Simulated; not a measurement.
# NTa, Hartree-Fock: a self-consistent calculation at fixed positions

Program: an electronic-structure code (development build), plane waves with its own PAW datasets. The cell matches entry 1538016 of the Crystallography Open Database, at 0.999 times its volume per atom.

## Input

Lengths are in Å, energies in eV and positions fractional. Keys for the starting density, mixing and convergence are left out.

```yaml
crystal:
  lattice:
    - [1.468355, 2.543263, 0.0]
    - [-1.468355, 2.543263, 0.0]
    - [0.0, 0.0, 2.881735]
  atoms:
    - { symbol: "N", position: [0.0, 0.0, 0.0] }
    - { symbol: Ta, position: [0.3333, 0.3334, 0.5] }
kpoints:
  mp_grid: { grid: [5, 5, 4], shift: [0, 0, 0] }
magnetization:
  spin_polarized: false
scf:
  occupations: { method: gaussian, width: 0.1342 }
hamiltonian:
  pseudopotentials: { kind: paw }
  xc: hf
basis:
  ecutwfc: 420
```

## Result

The hybrid ran on the mesh above. Its free energy and density were then corrected to a 7×7×6 mesh, by adding the change that a PBE run showed between the two meshes.

- Free energy: -10184.8203 eV per cell, -5092.4101 eV per atom (its zero depends on the PAW datasets)
- Valence electrons: 18
- k-points at the start of the run: 27
- Spin: not polarised

Electrons near each atom are the smooth valence density's integral over a sphere (radii in Å: N 1.02, Ta 1.40). The spheres may overlap, only waves up to 11 Å⁻¹ are summed, and the values aren't ionic charges.

| Atom | Electrons |
|---|---|
| N 1 | 5.20 |
| Ta 2 | 11.50 |

Long-wave Fourier components of the smooth valence density, as its integral over the cell times exp(-iG·r), in electrons:

| h k l | d, Å | Re | Im |
|---|---|---|---|
| 0 0 1 | 2.882 | -2.90 | 0.00 |
| 0 1 0 | 2.543 | 0.32 | -4.39 |
| 1 1 0 | 2.543 | 0.32 | 4.40 |
| 1 0 0 | 2.543 | 0.32 | -4.40 |
| 0 1 1 | 1.907 | 3.50 | 2.58 |
| 0 1 -1 | 1.907 | 3.50 | 2.58 |
| 1 1 1 | 1.907 | 3.49 | -2.59 |
| 1 1 -1 | 1.907 | 3.49 | -2.59 |
| 1 0 1 | 1.907 | 3.49 | 2.59 |
| 1 0 -1 | 1.907 | 3.49 | 2.59 |
| 1 2 0 | 1.468 | 2.43 | 0.00 |
| 1 -1 0 | 1.468 | 2.43 | 0.00 |
| 2 1 0 | 1.468 | 2.42 | 0.00 |
| 0 0 2 | 1.441 | 2.32 | 0.00 |

A later search on this cell and these settings reached a state 89 meV per atom lower, so the state above isn't the ground state.
